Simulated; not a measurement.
# Br4Si2H8F2, r2SCAN: a self-consistent calculation at fixed positions

Program: an electronic-structure code (development build), plane waves with its own PAW datasets. The cell is a known structure type with other elements put in, then strained and with its atoms displaced. It was generated, and needn't be a real material.

## Input

Lengths are in Å, energies in eV and positions fractional. Keys for the starting density, mixing and convergence are left out.

```yaml
crystal:
  lattice:
    - [5.683696, -0.128743, -0.106873]
    - [-2.865838, 6.162089, 0.230052]
    - [-0.907413, -2.55335, 7.910078]
  atoms:
    - { symbol: Br, position: [0.956883, 0.850769, 0.163777] }
    - { symbol: Br, position: [0.035179, 0.162862, 0.838521] }
    - { symbol: Br, position: [0.465931, 0.680036, 0.340554] }
    - { symbol: Br, position: [0.536643, 0.322988, 0.660726] }
    - { symbol: Si, position: [0.786981, 0.632422, 0.303602] }
    - { symbol: Si, position: [0.22142, 0.375775, 0.694662] }
    - { symbol: H, position: [0.938876, 0.723315, 0.467331] }
    - { symbol: H, position: [0.059962, 0.283276, 0.543226] }
    - { symbol: F, position: [0.678406, 0.307947, 0.189849] }
    - { symbol: F, position: [0.329068, 0.698675, 0.810014] }
    - { symbol: H, position: [0.549803, 0.238682, 0.067492] }
    - { symbol: H, position: [0.43765, 0.757144, 0.936259] }
    - { symbol: H, position: [0.575814, 0.186405, 0.270384] }
    - { symbol: H, position: [0.42552, 0.805697, 0.733591] }
    - { symbol: H, position: [0.841322, 0.292277, 0.167586] }
    - { symbol: H, position: [0.163801, 0.722163, 0.829341] }
kpoints:
  mp_grid: { grid: [4, 3, 3], shift: [0.0, 0.5, 0.5] }
magnetization:
  spin_polarized: false
scf:
  occupations: { method: gaussian, width: 0.258 }
  lower_state_search: "off"
hamiltonian:
  pseudopotentials: { kind: paw }
  xc: r2scan
basis:
  ecutwfc: 500
```

## Result

- Free energy: -14175.0099 eV per cell, -885.9381 eV per atom (its zero depends on the PAW datasets)
- Energy extrapolated to zero smearing: -14174.8887 eV per cell
- Valence electrons: 58
- k-points at the start of the run: 19
- Spin: not polarised

Electrons near each atom are the smooth valence density's integral over a sphere (radii in Å: Br 1.40, Si 1.40, H 0.66, F 0.96). The spheres may overlap, only waves up to 11 Å⁻¹ are summed, and the values aren't ionic charges.

| Atom | Electrons |
|---|---|
| Br 1 | 6.29 |
| Br 2 | 6.28 |
| Br 3 | 6.31 |
| Br 4 | 6.32 |
| Si 5 | 4.51 |
| Si 6 | 4.58 |
| H 7 | 0.79 |
| H 8 | 0.83 |
| F 9 | 6.98 |
| F 10 | 7.00 |
| H 11 | 0.78 |
| H 12 | 0.79 |
| H 13 | 0.65 |
| H 14 | 0.76 |
| H 15 | 0.87 |
| H 16 | 0.80 |

Long-wave Fourier components of the smooth valence density, as its integral over the cell times exp(-iG·r), in electrons:

| h k l | d, Å | Re | Im |
|---|---|---|---|
| 0 0 1 | 7.963 | 2.88 | -0.02 |
| 0 1 0 | 5.849 | -6.59 | -0.01 |
| 0 1 -1 | 5.517 | 0.02 | 0.15 |
| 1 -1 0 | 5.206 | 1.50 | 0.46 |
| 1 0 0 | 4.955 | -5.14 | 0.37 |
| 1 0 -1 | 4.739 | -11.2 | 0.25 |
| 1 -1 1 | 4.365 | -13.2 | -0.06 |
| 1 -1 -1 | 4.350 | 7.61 | 0.45 |
| 0 1 1 | 4.183 | 7.04 | -0.41 |
| 0 0 2 | 3.981 | -18.3 | 0.00 |
| 0 1 -2 | 3.834 | 15.3 | -0.16 |
| 1 0 1 | 3.822 | 18.7 | -0.09 |
| 1 0 -2 | 3.538 | -4.31 | -0.09 |
| 1 -2 0 | 3.305 | 11.1 | -0.09 |

This state isn't known to be the ground state.
